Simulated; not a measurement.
# Br5PLa2, a composed functional: a self-consistent calculation at fixed positions

Program: an electronic-structure code (development build), plane waves with its own PAW datasets. The cell is a crystal's, with a point defect. It was generated, and needn't be a real material.

## Input

Lengths are in Å, energies in eV and positions fractional. Keys for the starting density, mixing and convergence are left out.

```yaml
crystal:
  lattice:
    - [7.91483, 0.074543, -0.07235]
    - [-3.892859, 6.825494, 0.070115]
    - [-0.040985, 0.0222, 4.498321]
  atoms:
    - { symbol: Br, position: [0.38633, 0.334696, 0.245174] }
    - { symbol: P, position: [0.096707, 0.392291, 0.743786] }
    - { symbol: Br, position: [0.716129, 0.096212, 0.240546] }
    - { symbol: Br, position: [0.619579, 0.711588, 0.742814] }
    - { symbol: Br, position: [0.892395, 0.601732, 0.226456] }
    - { symbol: Br, position: [0.290391, 0.904907, 0.732629] }
    - { symbol: La, position: [0.334698, 0.68015, 0.260868] }
    - { symbol: La, position: [0.673776, 0.345457, 0.736217] }
kpoints:
  mp_grid: { grid: [2, 2, 2], shift: [0, 0, 0] }
magnetization:
  spin_polarized: false
scf:
  occupations: { method: fermi_dirac, width: 0.1037 }
hamiltonian:
  pseudopotentials: { kind: paw }
  xc:
    exchange: pbe
    correlation: pbe
    exx: { coeff: 0.497, omega: 0.134 }
basis:
  ecutwfc: 420
```

## Result

The hybrid ran on the mesh above. Its free energy and density were then corrected to a 3×3×4 mesh, by adding the change that a PBE run showed between the two meshes.

- Free energy: -27222.5838 eV per cell, -3402.8230 eV per atom (its zero depends on the PAW datasets)
- Valence electrons: 62
- k-points at the start of the run: 8
- Spin: not polarised

Electrons near each atom are the smooth valence density's integral over a sphere (radii in Å: Br 1.40, P 1.39, La 1.40). The spheres may overlap, only waves up to 11 Å⁻¹ are summed, and the values aren't ionic charges.

| Atom | Electrons |
|---|---|
| Br 1 | 6.18 |
| P 2 | 4.05 |
| Br 3 | 6.16 |
| Br 4 | 6.19 |
| Br 5 | 6.19 |
| Br 6 | 6.18 |
| La 7 | 8.04 |
| La 8 | 7.98 |

Long-wave Fourier components of the smooth valence density, as its integral over the cell times exp(-iG·r), in electrons:

| h k l | d, Å | Re | Im |
|---|---|---|---|
| 1 0 0 | 6.912 | -11.9 | 1.87 |
| 0 1 0 | 6.862 | -11.1 | 2.31 |
| 1 -1 0 | 6.799 | -9.69 | -0.59 |
| 0 0 1 | 4.498 | -0.74 | -1.82 |
| 1 1 0 | 3.993 | 4.79 | -1.15 |
| 2 -1 0 | 3.956 | 1.77 | -1.68 |
| 1 -2 0 | 3.928 | 0.77 | 2.69 |
| 1 0 -1 | 3.789 | 4.01 | 1.77 |
| 1 -1 -1 | 3.788 | -4.33 | -0.51 |
| 0 1 1 | 3.779 | 0.95 | 1.34 |
| 1 0 1 | 3.751 | -2.16 | -0.16 |
| 0 1 -1 | 3.744 | -1.24 | -1.77 |
| 1 -1 1 | 3.716 | 5.08 | 0.00 |
| 2 0 0 | 3.456 | -9.31 | 2.13 |

This state isn't known to be the ground state.
